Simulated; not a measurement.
# Sn3Lu, LDA: a self-consistent calculation at fixed positions

Program: an electronic-structure code (development build), plane waves with its own PAW datasets. The cell is a known structure type with other elements put in, at an estimated volume. It was generated, and needn't be a real material.

## Input

Lengths are in Å, energies in eV and positions fractional. Keys for the starting density, mixing and convergence are left out.

```yaml
crystal:
  lattice:
    - [4.634247, 0.0, 0.0]
    - [0.0, 4.634247, 0.0]
    - [0.0, 0.0, 4.634247]
  atoms:
    - { symbol: Sn, position: [0.0, 0.5, 0.5] }
    - { symbol: Sn, position: [0.5, 0.0, 0.5] }
    - { symbol: Sn, position: [0.5, 0.5, 0.0] }
    - { symbol: Lu, position: [0.0, 0.0, 0.0] }
kpoints:
  mp_grid: { grid: [4, 4, 4], shift: [0.5, 0.5, 0.5] }
magnetization:
  spin_polarized: false
scf:
  occupations: { method: cold, width: 0.0231 }
  lower_state_search: "off"
hamiltonian:
  pseudopotentials: { kind: paw }
  xc: lda
basis:
  ecutwfc: 420
```

## Result

- Free energy: -32133.0558 eV per cell, -8033.2639 eV per atom (its zero depends on the PAW datasets)
- Energy extrapolated to zero smearing: -32133.0558 eV per cell
- Valence electrons: 67
- k-points at the start of the run: 4
- Spin: not polarised

Electrons near each atom are the smooth valence density's integral over a sphere (radii in Å: Sn 1.40, Lu 1.40). The spheres may overlap, only waves up to 11 Å⁻¹ are summed, and the values aren't ionic charges.

| Atom | Electrons |
|---|---|
| Sn 1 | 12.27 |
| Sn 2 | 12.27 |
| Sn 3 | 12.27 |
| Lu 4 | 22.84 |

Long-wave Fourier components of the smooth valence density, as its integral over the cell times exp(-iG·r), in electrons:

| h k l | d, Å | Re | Im |
|---|---|---|---|
| 0 0 1 | 4.634 | 9.97 | 0.00 |
| 0 1 0 | 4.634 | 9.97 | 0.00 |
| 1 0 0 | 4.634 | 9.97 | 0.00 |
| 0 1 1 | 3.277 | 9.17 | 0.00 |
| 0 1 -1 | 3.277 | 9.17 | 0.00 |
| 1 0 1 | 3.277 | 9.17 | 0.00 |
| 1 0 -1 | 3.277 | 9.17 | 0.00 |
| 1 1 0 | 3.277 | 9.17 | 0.00 |
| 1 -1 0 | 3.277 | 9.17 | 0.00 |
| 1 1 1 | 2.676 | 37.9 | 0.00 |
| 1 1 -1 | 2.676 | 37.9 | 0.00 |
| 1 -1 1 | 2.676 | 37.9 | 0.00 |
| 1 -1 -1 | 2.676 | 37.9 | 0.00 |
| 0 0 2 | 2.317 | 33.1 | 0.00 |

This state isn't known to be the ground state.
